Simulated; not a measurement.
# CrF6Mg, LDA +U: a self-consistent calculation at fixed positions

Program: an electronic-structure code (development build), plane waves with its own PAW datasets. The cell matches entry 1525281 of the Crystallography Open Database, at 0.987 times its volume per atom.

## Input

Lengths are in Å, energies in eV and positions fractional. Keys for the starting density, mixing and convergence are left out.

```yaml
crystal:
  lattice:
    - [5.068672, 0.0, 0.0]
    - [-2.534336, 4.389603, 0.0]
    - [0.0, -2.926399, 4.361786]
  atoms:
    - { symbol: Cr, position: [0.0, 0.0, 0.0], spin: 3.0 }
    - { symbol: F, position: [0.245, 0.9, 0.76] }
    - { symbol: F, position: [0.86, 0.105, 0.76] }
    - { symbol: F, position: [0.655, 0.515, 0.76] }
    - { symbol: F, position: [0.755, 0.1, 0.24] }
    - { symbol: F, position: [0.14, 0.895, 0.24] }
    - { symbol: F, position: [0.345, 0.485, 0.24] }
    - { symbol: Mg, position: [0.5, 0.0, 0.5] }
kpoints:
  mp_grid: { grid: [4, 5, 4], shift: [0.5, 0.5, 0.0] }
magnetization:
  spin_polarized: true
scf:
  occupations: { method: fermi_dirac, width: 0.1117 }
hamiltonian:
  pseudopotentials: { kind: paw }
  xc: lda
  hubbard:
    sites: [{ species: Cr, l: d, u: 2.72, j: 0.82 }]
    projectors: all-electron-ortho-atomic
basis:
  ecutwfc: 420
```

## Result

- Free energy: -9991.7983 eV per cell, -1248.9748 eV per atom (its zero depends on the PAW datasets)
- Energy extrapolated to zero smearing: -9991.7801 eV per cell
- Valence electrons: 66
- k-points at the start of the run: 40
- Spin: collinear
- Total spin moment of the cell: about 2.0 μB

Electrons near each atom are the smooth valence density's integral over a sphere (radii in Å: Cr 1.40, F 0.96, Mg 1.40). The spheres may overlap, only waves up to 11 Å⁻¹ are summed, and the values aren't ionic charges. The spin moments are the program's own, from other spheres that don't overlap.

| Atom | Electrons | Spin moment, μB |
|---|---|---|
| Cr 1 | 14.94 | 1.60 |
| F 2 | 6.71 | 0.01 |
| F 3 | 6.71 | 0.01 |
| F 4 | 6.71 | 0.01 |
| F 5 | 6.71 | 0.01 |
| F 6 | 6.71 | 0.01 |
| F 7 | 6.71 | 0.01 |
| Mg 8 | 10.14 | 0.00 |

Eigenvalues of the Hubbard occupation matrices (spin up; spin down):

- Cr 1 3d: 0.33 0.33 0.34 0.96 0.96; 0.15 0.15 0.22 0.29 0.29

Long-wave Fourier components of the smooth valence density, as its integral over the cell times exp(-iG·r), in electrons:

| h k l | d, Å | Re | Im |
|---|---|---|---|
| 0 0 1 | 4.362 | 5.24 | 0.00 |
| 0 1 -1 | 4.162 | 4.09 | 0.00 |
| 1 0 0 | 4.162 | 4.09 | 0.00 |
| 1 -1 0 | 4.162 | 4.09 | 0.00 |
| 0 1 0 | 3.645 | 24.8 | 0.00 |
| 1 0 -1 | 3.645 | 24.8 | 0.00 |
| 1 -1 1 | 3.645 | 24.8 | 0.00 |
| 0 1 -2 | 2.623 | 9.04 | 0.00 |
| 1 0 1 | 2.623 | 9.04 | 0.00 |
| 1 -1 -1 | 2.623 | 9.04 | 0.00 |
| 1 1 -1 | 2.534 | 1.73 | 0.00 |
| 1 -2 1 | 2.534 | 1.73 | 0.00 |
| 2 -1 0 | 2.534 | 1.73 | 0.00 |
| 1 0 -2 | 2.248 | 0.89 | 0.00 |

This state isn't known to be the ground state.
